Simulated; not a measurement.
# EuReO6Ba2, PBE: a self-consistent calculation at fixed positions

Program: an electronic-structure code (development build), plane waves with its own PAW datasets. The cell matches entry 1534222 of the Crystallography Open Database, at 1.024 times its volume per atom.

## Input

Lengths are in Å, energies in eV and positions fractional. Keys for the starting density, mixing and convergence are left out.

```yaml
crystal:
  lattice:
    - [0.0, 4.252851, 4.252851]
    - [4.252851, 0.0, 4.252851]
    - [4.252851, 4.252851, 0.0]
  atoms:
    - { symbol: Eu, position: [0.5, 0.5, 0.5] }
    - { symbol: Re, position: [0.0, 0.0, 0.0] }
    - { symbol: O, position: [0.75, 0.25, 0.25] }
    - { symbol: O, position: [0.25, 0.75, 0.25] }
    - { symbol: O, position: [0.25, 0.75, 0.75] }
    - { symbol: O, position: [0.75, 0.25, 0.75] }
    - { symbol: O, position: [0.25, 0.25, 0.75] }
    - { symbol: O, position: [0.75, 0.75, 0.25] }
    - { symbol: Ba, position: [0.25, 0.25, 0.25] }
    - { symbol: Ba, position: [0.75, 0.75, 0.75] }
kpoints:
  mp_grid: { grid: [4, 4, 4], shift: [0.0, 0.0, 0.0] }
magnetization:
  spin_polarized: false
scf:
  occupations: { method: fermi_dirac }
  lower_state_search: "off"
hamiltonian:
  pseudopotentials: { kind: paw }
  xc: pbe
basis:
  ecutwfc: 420
```

## Result

- Free energy: -34941.0516 eV per cell, -3494.1052 eV per atom (its zero depends on the PAW datasets)
- Energy extrapolated to zero smearing: -34940.6953 eV per cell
- Valence electrons: 88
- k-points at the start of the run: 8
- Spin: not polarised

Electrons near each atom are the smooth valence density's integral over a sphere (radii in Å: Eu 1.40, Re 1.40, O 0.95, Ba 1.40). The spheres may overlap, only waves up to 11 Å⁻¹ are summed, and the values aren't ionic charges.

| Atom | Electrons |
|---|---|
| Eu 1 | 15.41 |
| Re 2 | 13.49 |
| O 3 | 5.65 |
| O 4 | 5.65 |
| O 5 | 5.65 |
| O 6 | 5.65 |
| O 7 | 5.65 |
| O 8 | 5.65 |
| Ba 9 | 7.34 |
| Ba 10 | 7.34 |

Long-wave Fourier components of the smooth valence density, as its integral over the cell times exp(-iG·r), in electrons:

| h k l | d, Å | Re | Im |
|---|---|---|---|
| 0 0 1 | 4.911 | -1.75 | 0.00 |
| 0 1 0 | 4.911 | -1.75 | 0.00 |
| 1 0 0 | 4.911 | -1.75 | 0.00 |
| 1 1 1 | 4.911 | -1.75 | 0.00 |
| 0 1 1 | 4.253 | 22.4 | 0.00 |
| 1 0 1 | 4.253 | 22.4 | 0.00 |
| 1 1 0 | 4.253 | 22.4 | 0.00 |
| 1 2 1 | 3.007 | 15.5 | 0.00 |
| 2 1 1 | 3.007 | 15.5 | 0.00 |
| 0 1 -1 | 3.007 | 15.5 | 0.00 |
| 1 0 -1 | 3.007 | 15.5 | 0.00 |
| 1 1 2 | 3.007 | 15.5 | 0.00 |
| 1 -1 0 | 3.007 | 15.5 | 0.00 |
| 0 1 2 | 2.565 | -1.46 | 0.00 |

This state isn't known to be the ground state.
